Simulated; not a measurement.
# RhIrIn4Ag, r2SCAN: a self-consistent calculation at fixed positions

Program: an electronic-structure code (development build), plane waves with its own PAW datasets. The cell is a crystal's, with a point defect. It was generated, and needn't be a real material.

## Input

Lengths are in Å, energies in eV and positions fractional. Keys for the starting density, mixing and convergence are left out.

```yaml
crystal:
  lattice:
    - [4.366417, -0.01642, -0.015907]
    - [-0.01642, 4.441443, -0.084817]
    - [-0.025488, -0.135904, 7.318943]
  atoms:
    - { symbol: Rh, position: [0.528773, 0.517811, 0.018669] }
    - { symbol: Ir, position: [0.993494, 0.037665, 0.494366] }
    - { symbol: In, position: [0.518398, 0.971888, 0.297357] }
    - { symbol: In, position: [0.035418, 0.503598, 0.286723] }
    - { symbol: In, position: [0.495632, 0.011712, 0.708097] }
    - { symbol: In, position: [0.023371, 0.484974, 0.686559] }
    - { symbol: Ag, position: [0.001833, 0.973251, 0.021643] }
kpoints:
  mp_grid: { grid: [4, 4, 3], shift: [0.5, 0.5, 0.0] }
magnetization:
  spin_polarized: false
scf:
  occupations: { method: fermi_dirac }
  lower_state_search: "off"
hamiltonian:
  pseudopotentials: { kind: paw }
  xc: r2scan
basis:
  ecutwfc: 500
```

## Result

- Free energy: -48415.1803 eV per cell, -6916.4543 eV per atom (its zero depends on the PAW datasets)
- Energy extrapolated to zero smearing: -48415.1277 eV per cell
- Valence electrons: 105
- k-points at the start of the run: 24
- Spin: not polarised

Electrons near each atom are the smooth valence density's integral over a sphere (radii in Å: Rh 1.40, Ir 1.40, In 1.40, Ag 1.40). The spheres may overlap, only waves up to 11 Å⁻¹ are summed, and the values aren't ionic charges.

| Atom | Electrons |
|---|---|
| Rh 1 | 16.02 |
| Ir 2 | 16.39 |
| In 3 | 11.64 |
| In 4 | 11.59 |
| In 5 | 11.51 |
| In 6 | 11.63 |
| Ag 7 | 18.00 |

Long-wave Fourier components of the smooth valence density, as its integral over the cell times exp(-iG·r), in electrons:

| h k l | d, Å | Re | Im |
|---|---|---|---|
| 0 0 1 | 7.315 | 3.92 | -5.28 |
| 0 1 0 | 4.439 | 14.5 | 1.31 |
| 1 0 0 | 4.366 | 15.0 | 0.10 |
| 0 1 -1 | 3.860 | -13.2 | 6.95 |
| 1 0 -1 | 3.761 | -11.3 | 3.71 |
| 1 0 1 | 3.737 | -9.73 | 0.89 |
| 0 1 1 | 3.733 | -5.91 | 6.50 |
| 0 0 2 | 3.657 | 8.81 | -7.78 |
| 1 -1 0 | 3.125 | 3.40 | 4.70 |
| 1 1 0 | 3.101 | 2.71 | -1.04 |
| 1 -1 1 | 2.896 | 23.6 | -10.1 |
| 1 1 -1 | 2.888 | 20.5 | 3.35 |
| 0 1 -2 | 2.876 | 10.9 | -1.57 |
| 1 -1 -1 | 2.852 | 18.9 | -3.84 |

This state isn't known to be the ground state.
